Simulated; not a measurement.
# Pd2Te2, PBE: a self-consistent calculation at fixed positions

Program: an electronic-structure code (development build), plane waves with its own PAW datasets. The cell matches entry 1538227 of the Crystallography Open Database, at 1.042 times its volume per atom.

## Input

Lengths are in Å, energies in eV and positions fractional. Keys for the starting density, mixing and convergence are left out.

```yaml
crystal:
  lattice:
    - [2.104617, 3.6453, 0.0]
    - [-2.104617, 3.6453, 0.0]
    - [0.0, 0.0, 5.749948]
  atoms:
    - { symbol: Pd, position: [0.0, 0.0, 0.0] }
    - { symbol: Pd, position: [0.0, 0.0, 0.5] }
    - { symbol: Te, position: [0.3333, 0.3334, 0.25] }
    - { symbol: Te, position: [0.6666, 0.6667, 0.75] }
kpoints:
  mp_grid: { grid: [5, 5, 3], shift: [0.0, 0.0, 0.0] }
magnetization:
  spin_polarized: false
scf:
  occupations: { method: fermi_dirac }
  lower_state_search: "off"
hamiltonian:
  pseudopotentials: { kind: paw }
  xc: pbe
basis:
  ecutwfc: 420
```

## Result

- Free energy: -27907.0626 eV per cell, -6976.7656 eV per atom (its zero depends on the PAW datasets)
- Energy extrapolated to zero smearing: -27907.0211 eV per cell
- Valence electrons: 68
- k-points at the start of the run: 18
- Spin: not polarised

Electrons near each atom are the smooth valence density's integral over a sphere (radii in Å: Pd 1.40, Te 1.40). The spheres may overlap, only waves up to 11 Å⁻¹ are summed, and the values aren't ionic charges.

| Atom | Electrons |
|---|---|
| Pd 1 | 17.30 |
| Pd 2 | 17.30 |
| Te 3 | 14.05 |
| Te 4 | 14.05 |

Long-wave Fourier components of the smooth valence density, as its integral over the cell times exp(-iG·r), in electrons:

| h k l | d, Å | Re | Im |
|---|---|---|---|
| 0 1 0 | 3.645 | 15.7 | 0.00 |
| 1 0 0 | 3.645 | 15.7 | 0.00 |
| 1 1 0 | 3.645 | 15.7 | 0.00 |
| 0 1 1 | 3.079 | -16.5 | 0.01 |
| 0 1 -1 | 3.079 | 16.5 | -0.01 |
| 1 0 1 | 3.079 | -16.5 | -0.01 |
| 1 0 -1 | 3.079 | 16.5 | 0.01 |
| 1 1 1 | 3.079 | 16.5 | 0.00 |
| 1 1 -1 | 3.079 | -16.5 | 0.00 |
| 0 0 2 | 2.875 | 4.57 | 0.00 |
| 0 1 2 | 2.257 | 24.4 | 0.00 |
| 0 1 -2 | 2.257 | 24.4 | 0.00 |
| 1 0 2 | 2.257 | 24.4 | 0.00 |
| 1 0 -2 | 2.257 | 24.4 | 0.00 |

This state isn't known to be the ground state.
